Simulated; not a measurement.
# S8Lu4Cd2, PBE: a self-consistent calculation at fixed positions

Program: an electronic-structure code (development build), plane waves with its own PAW datasets. The cell matches entry 1537166 of the Crystallography Open Database, at 0.975 times its volume per atom.

## Input

Lengths are in Å, energies in eV and positions fractional. Keys for the starting density, mixing and convergence are left out.

```yaml
crystal:
  lattice:
    - [0.0, 5.427238, 5.427238]
    - [5.427238, 0.0, 5.427238]
    - [5.427238, 5.427238, 0.0]
  atoms:
    - { symbol: S, position: [0.378, 0.378, 0.378] }
    - { symbol: S, position: [0.384, 0.872, 0.872] }
    - { symbol: S, position: [0.378, 0.378, 0.866] }
    - { symbol: S, position: [0.872, 0.384, 0.872] }
    - { symbol: S, position: [0.866, 0.378, 0.378] }
    - { symbol: S, position: [0.872, 0.872, 0.872] }
    - { symbol: S, position: [0.378, 0.866, 0.378] }
    - { symbol: S, position: [0.872, 0.872, 0.384] }
    - { symbol: Lu, position: [0.625, 0.625, 0.625] }
    - { symbol: Lu, position: [0.125, 0.625, 0.625] }
    - { symbol: Lu, position: [0.625, 0.625, 0.125] }
    - { symbol: Lu, position: [0.625, 0.125, 0.625] }
    - { symbol: Cd, position: [0.0, 0.0, 0.0] }
    - { symbol: Cd, position: [0.25, 0.25, 0.25] }
kpoints:
  mp_grid: { grid: [3, 3, 3], shift: [0.0, 0.0, 0.0] }
magnetization:
  spin_polarized: false
scf:
  occupations: { method: fermi_dirac }
  lower_state_search: "off"
hamiltonian:
  pseudopotentials: { kind: paw }
  xc: pbe
basis:
  ecutwfc: 420
```

## Result

- Free energy: -82677.3605 eV per cell, -5905.5257 eV per atom (its zero depends on the PAW datasets)
- Energy extrapolated to zero smearing: -82677.3597 eV per cell
- Valence electrons: 188
- k-points at the start of the run: 4
- Spin: not polarised

Electrons near each atom are the smooth valence density's integral over a sphere (radii in Å: S 1.32, Lu 1.40, Cd 1.40). The spheres may overlap, only waves up to 11 Å⁻¹ are summed, and the values aren't ionic charges.

| Atom | Electrons |
|---|---|
| S 1 | 5.50 |
| S 2 | 5.50 |
| S 3 | 5.50 |
| S 4 | 5.50 |
| S 5 | 5.50 |
| S 6 | 5.50 |
| S 7 | 5.50 |
| S 8 | 5.50 |
| Lu 9 | 22.88 |
| Lu 10 | 22.88 |
| Lu 11 | 22.88 |
| Lu 12 | 22.88 |
| Cd 13 | 18.95 |
| Cd 14 | 18.95 |

Long-wave Fourier components of the smooth valence density, as its integral over the cell times exp(-iG·r), in electrons:

| h k l | d, Å | Re | Im |
|---|---|---|---|
| 0 0 1 | 6.267 | -14.5 | 14.5 |
| 0 1 0 | 6.267 | -14.5 | 14.5 |
| 1 0 0 | 6.267 | -14.5 | 14.5 |
| 1 1 1 | 6.267 | -14.5 | -14.5 |
| 0 1 -1 | 3.838 | 30.6 | 0.00 |
| 1 0 -1 | 3.838 | 30.6 | 0.00 |
| 1 1 2 | 3.838 | 30.6 | 0.00 |
| 1 2 1 | 3.838 | 30.6 | 0.00 |
| 1 -1 0 | 3.838 | 30.6 | 0.00 |
| 2 1 1 | 3.838 | 30.6 | 0.00 |
| 0 1 2 | 3.273 | 39.4 | 39.4 |
| 0 2 1 | 3.273 | 39.4 | 39.4 |
| 1 0 2 | 3.273 | 39.4 | 39.4 |
| 1 2 2 | 3.273 | 39.4 | -39.4 |

This state isn't known to be the ground state.
